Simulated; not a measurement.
# SrCr, HSE06: a self-consistent calculation at fixed positions

Program: an electronic-structure code (development build), plane waves with its own PAW datasets. The cell is a known structure type with other elements put in, at an estimated volume. It was generated, and needn't be a real material.

## Input

Lengths are in Å, energies in eV and positions fractional. Keys for the starting density, mixing and convergence are left out.

```yaml
crystal:
  lattice:
    - [3.711241, 0.0, 0.0]
    - [0.0, 3.711241, 0.0]
    - [0.0, 0.0, 3.711241]
  atoms:
    - { symbol: Sr, position: [0.5, 0.5, 0.5] }
    - { symbol: Cr, position: [0.0, 0.0, 0.0], spin: 3.0 }
kpoints:
  mp_grid: { grid: [3, 3, 3], shift: [0, 0, 0] }
magnetization:
  spin_polarized: true
scf:
  occupations: { method: fermi_dirac, width: 0.0152 }
  lower_state_search: full
hamiltonian:
  pseudopotentials: { kind: paw }
  xc: hse06
basis:
  ecutwfc: 420
```

## Result

- Free energy: -6922.2362 eV per cell, -3461.1181 eV per atom (its zero depends on the PAW datasets)
- Energy extrapolated to zero smearing: -6922.2361 eV per cell
- Valence electrons: 24
- Spin: collinear
- Total spin moment of the cell: about 4.0 μB

Electrons near each atom are the smooth valence density's integral over a sphere (radii in Å: Sr 1.40, Cr 1.40). The spheres may overlap, only waves up to 11 Å⁻¹ are summed, and the values aren't ionic charges. The spin moments are the program's own, from other spheres that don't overlap.

| Atom | Electrons | Spin moment, μB |
|---|---|---|
| Sr 1 | 8.17 | -0.10 |
| Cr 2 | 12.98 | 4.07 |

Long-wave Fourier components of the smooth valence density, as its integral over the cell times exp(-iG·r), in electrons:

| h k l | d, Å | Re | Im |
|---|---|---|---|
| 0 0 1 | 3.711 | 4.87 | 0.00 |
| 0 1 0 | 3.711 | 4.87 | 0.00 |
| 1 0 0 | 3.711 | 4.87 | 0.00 |
| 0 1 1 | 2.624 | 12.4 | 0.00 |
| 0 1 -1 | 2.624 | 12.4 | 0.00 |
| 1 0 1 | 2.624 | 12.4 | 0.00 |
| 1 0 -1 | 2.624 | 12.4 | 0.00 |
| 1 1 0 | 2.624 | 12.4 | 0.00 |
| 1 -1 0 | 2.624 | 12.4 | 0.00 |
| 1 1 1 | 2.143 | 4.42 | 0.00 |
| 1 1 -1 | 2.143 | 4.39 | 0.00 |
| 1 -1 1 | 2.143 | 4.42 | 0.00 |
| 1 -1 -1 | 2.143 | 4.44 | 0.00 |
| 0 0 2 | 1.856 | 8.12 | 0.00 |

This state isn't known to be the ground state.
